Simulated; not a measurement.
# Ba2FeMoO6, a composed functional: a self-consistent calculation at fixed positions

Program: an electronic-structure code (development build), plane waves with its own PAW datasets. The cell matches entry 1533033 of the Crystallography Open Database, at 0.961 times its volume per atom.

## Input

Lengths are in Å, energies in eV and positions fractional. Keys for the starting density, mixing and convergence are left out.

```yaml
crystal:
  lattice:
    - [0.0, 3.98176949, 3.98176949]
    - [3.98176949, 0.0, 3.98176949]
    - [3.98176949, 3.98176949, 0.0]
  atoms:
    - { symbol: Ba, position: [0.25, 0.25, 0.25] }
    - { symbol: Ba, position: [0.75, 0.75, 0.75] }
    - { symbol: Fe, position: [0.5, 0.5, 0.5] }
    - { symbol: Mo, position: [0.0, 0.0, 0.0] }
    - { symbol: O, position: [0.7568, 0.2432, 0.2432] }
    - { symbol: O, position: [0.2432, 0.7568, 0.2432] }
    - { symbol: O, position: [0.2432, 0.7568, 0.7568] }
    - { symbol: O, position: [0.7568, 0.2432, 0.7568] }
    - { symbol: O, position: [0.2432, 0.2432, 0.7568] }
    - { symbol: O, position: [0.7568, 0.7568, 0.2432] }
kpoints:
  mp_grid: { grid: [4, 4, 4], shift: [0.0, 0.0, 0.0] }
magnetization:
  spin_polarized: false
scf:
  occupations: { method: fermi_dirac }
  lower_state_search: "off"
hamiltonian:
  pseudopotentials: { kind: paw }
  xc: { exchange: { b88: 0.3, pbe: 0.7 }, correlation: pbe }
basis:
  ecutwfc: 420
```

## Result

- Free energy: -24770.6001 eV per cell, -2477.0600 eV per atom (its zero depends on the PAW datasets)
- Energy extrapolated to zero smearing: -24770.5736 eV per cell
- Valence electrons: 86
- k-points at the start of the run: 8
- Spin: not polarised

Electrons near each atom are the smooth valence density's integral over a sphere (radii in Å: Ba 1.40, Fe 1.40, Mo 1.40, O 0.95). The spheres may overlap, only waves up to 11 Å⁻¹ are summed, and the values aren't ionic charges.

| Atom | Electrons |
|---|---|
| Ba 1 | 7.45 |
| Ba 2 | 7.45 |
| Fe 3 | 15.95 |
| Mo 4 | 13.69 |
| O 5 | 5.72 |
| O 6 | 5.72 |
| O 7 | 5.72 |
| O 8 | 5.72 |
| O 9 | 5.72 |
| O 10 | 5.72 |

Long-wave Fourier components of the smooth valence density, as its integral over the cell times exp(-iG·r), in electrons:

| h k l | d, Å | Re | Im |
|---|---|---|---|
| 0 1 0 | 4.598 | -1.82 | 0.00 |
| 1 0 0 | 4.598 | -1.82 | 0.00 |
| 0 0 1 | 4.598 | -1.82 | 0.00 |
| 1 1 1 | 4.598 | -1.82 | 0.00 |
| 1 1 0 | 3.982 | 22.2 | 0.00 |
| 0 1 1 | 3.982 | 22.2 | 0.00 |
| 1 0 1 | 3.982 | 22.2 | 0.00 |
| 1 -1 0 | 2.816 | 15.5 | 0.00 |
| 0 1 -1 | 2.816 | 15.5 | 0.00 |
| 1 0 -1 | 2.816 | 15.5 | 0.00 |
| 1 2 1 | 2.816 | 15.5 | 0.00 |
| 2 1 1 | 2.816 | 15.5 | 0.00 |
| 1 1 2 | 2.816 | 15.5 | 0.00 |
| 0 2 1 | 2.401 | -4.39 | 0.00 |

This state isn't known to be the ground state.
